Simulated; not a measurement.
# O, a composed functional: a self-consistent calculation at fixed positions

Program: an electronic-structure code (development build), plane waves with its own PAW datasets. The system is an isolated atom, molecule or cluster in a periodic box.

## Input

Lengths are in Å, energies in eV and positions fractional. Keys for the starting density, mixing and convergence are left out.

```yaml
crystal:
  lattice:
    - [11.002112, 0.0, 0.0]
    - [0.0, 10.680937, 0.0]
    - [0.0, 0.0, 8.715299]
  atoms:
    - { symbol: O, position: [0.987158, 0.753088, 0.985769] }
kpoints:
  mp_grid: { grid: [1, 1, 1], shift: [0.0, 0.0, 0.0] }
magnetization:
  spin_polarized: false
scf:
  occupations: { method: fermi_dirac, width: 0.0137 }
  lower_state_search: "off"
hamiltonian:
  pseudopotentials: { kind: paw }
  xc: { exchange: r2scan, correlation: pbesol }
basis:
  ecutwfc: 500
```

## Result

- Free energy: -561.3095 eV per cell, -561.3095 eV per atom (its zero depends on the PAW datasets)
- Energy extrapolated to zero smearing: -561.2834 eV per cell
- Valence electrons: 6
- k-points at the start of the run: 1
- Spin: not polarised

Electrons near each atom are the smooth valence density's integral over a sphere (radii in Å: O 0.95). The spheres may overlap, only waves up to 11 Å⁻¹ are summed, and the values aren't ionic charges.

| Atom | Electrons |
|---|---|
| O 1 | 5.03 |

Long-wave Fourier components of the smooth valence density, as its integral over the cell times exp(-iG·r), in electrons:

| h k l | d, Å | Re | Im |
|---|---|---|---|
| 1 0 0 | 11.002 | 5.81 | 0.47 |
| 0 1 0 | 10.681 | 0.11 | 5.82 |
| 0 0 1 | 8.715 | 5.71 | 0.51 |
| 1 1 0 | 7.664 | -0.35 | 5.65 |
| 1 -1 0 | 7.664 | 0.56 | -5.63 |
| 1 0 1 | 6.832 | 5.49 | 0.94 |
| 1 0 -1 | 6.832 | 5.57 | -0.05 |
| 0 1 1 | 6.753 | -0.39 | 5.55 |
| 0 1 -1 | 6.753 | 0.60 | 5.53 |
| 1 1 1 | 5.755 | -0.81 | 5.35 |
| 1 1 -1 | 5.755 | 0.15 | 5.41 |
| 1 -1 1 | 5.755 | 1.02 | -5.32 |
| 1 -1 -1 | 5.755 | 0.06 | -5.41 |
| 2 0 0 | 5.501 | 5.29 | 0.86 |

This state isn't known to be the ground state.
